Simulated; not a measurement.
# S8Sn2C2Na2, r2SCAN: a self-consistent calculation at fixed positions

Program: an electronic-structure code (development build), plane waves with its own PAW datasets. The cell is a known structure type with other elements put in, at an estimated volume. It was generated, and needn't be a real material.

## Input

Lengths are in Å, energies in eV and positions fractional. Keys for the starting density, mixing and convergence are left out.

```yaml
crystal:
  lattice:
    - [0.0, 7.260668, 0.0]
    - [7.260668, 0.0, 0.0]
    - [3.630334, 3.630334, -6.076291]
  atoms:
    - { symbol: S, position: [0.29176, 0.491, 0.71724] }
    - { symbol: S, position: [0.491, 0.991, 0.71724] }
    - { symbol: S, position: [0.991, 0.79176, 0.71724] }
    - { symbol: S, position: [0.79176, 0.29176, 0.71724] }
    - { symbol: S, position: [0.20824, 0.70824, 0.28276] }
    - { symbol: S, position: [0.009, 0.20824, 0.28276] }
    - { symbol: S, position: [0.509, 0.009, 0.28276] }
    - { symbol: S, position: [0.70824, 0.509, 0.28276] }
    - { symbol: Sn, position: [0.0, 0.5, 0.0] }
    - { symbol: Sn, position: [0.5, 0.0, 0.0] }
    - { symbol: C, position: [0.25, 0.75, 0.5] }
    - { symbol: C, position: [0.75, 0.25, 0.5] }
    - { symbol: Na, position: [0.25, 0.25, 0.5] }
    - { symbol: Na, position: [0.75, 0.75, 0.5] }
kpoints:
  mp_grid: { grid: [3, 3, 3], shift: [0.0, 0.0, 0.0] }
magnetization:
  spin_polarized: false
scf:
  occupations: { method: fermi_dirac }
  lower_state_search: "off"
hamiltonian:
  pseudopotentials: { kind: paw }
  xc: r2scan
basis:
  ecutwfc: 500
```

## Result

- Free energy: -22802.2866 eV per cell, -1628.7348 eV per atom (its zero depends on the PAW datasets)
- Energy extrapolated to zero smearing: -22802.2320 eV per cell
- Valence electrons: 102
- k-points at the start of the run: 6
- Spin: not polarised

Electrons near each atom are the smooth valence density's integral over a sphere (radii in Å: S 1.32, Sn 1.40, C 1.06, Na 1.40). The spheres may overlap, only waves up to 11 Å⁻¹ are summed, and the values aren't ionic charges.

| Atom | Electrons |
|---|---|
| S 1 | 5.41 |
| S 2 | 5.41 |
| S 3 | 5.41 |
| S 4 | 5.41 |
| S 5 | 5.41 |
| S 6 | 5.41 |
| S 7 | 5.41 |
| S 8 | 5.41 |
| Sn 9 | 12.63 |
| Sn 10 | 12.63 |
| C 11 | 3.53 |
| C 12 | 3.53 |
| Na 13 | 8.17 |
| Na 14 | 8.17 |

Long-wave Fourier components of the smooth valence density, as its integral over the cell times exp(-iG·r), in electrons:

| h k l | d, Å | Re | Im |
|---|---|---|---|
| 0 0 1 | 6.076 | -7.45 | 0.00 |
| 1 1 1 | 5.134 | -25.4 | 0.00 |
| 1 -1 0 | 5.134 | -25.4 | 0.00 |
| 1 1 0 | 3.922 | -26.6 | 0.00 |
| 1 1 2 | 3.922 | -26.6 | 0.00 |
| 1 -1 1 | 3.922 | -26.6 | 0.00 |
| 1 -1 -1 | 3.922 | -26.6 | 0.00 |
| 0 2 1 | 3.630 | 29.5 | 0.00 |
| 2 0 1 | 3.630 | 29.5 | 0.00 |
| 1 2 1 | 3.137 | 11.1 | 0.00 |
| 1 2 2 | 3.137 | 11.1 | 0.00 |
| 1 -2 0 | 3.137 | -11.1 | 0.00 |
| 1 -2 -1 | 3.137 | -11.1 | 0.00 |
| 2 1 1 | 3.137 | -11.1 | 0.00 |

This state isn't known to be the ground state.
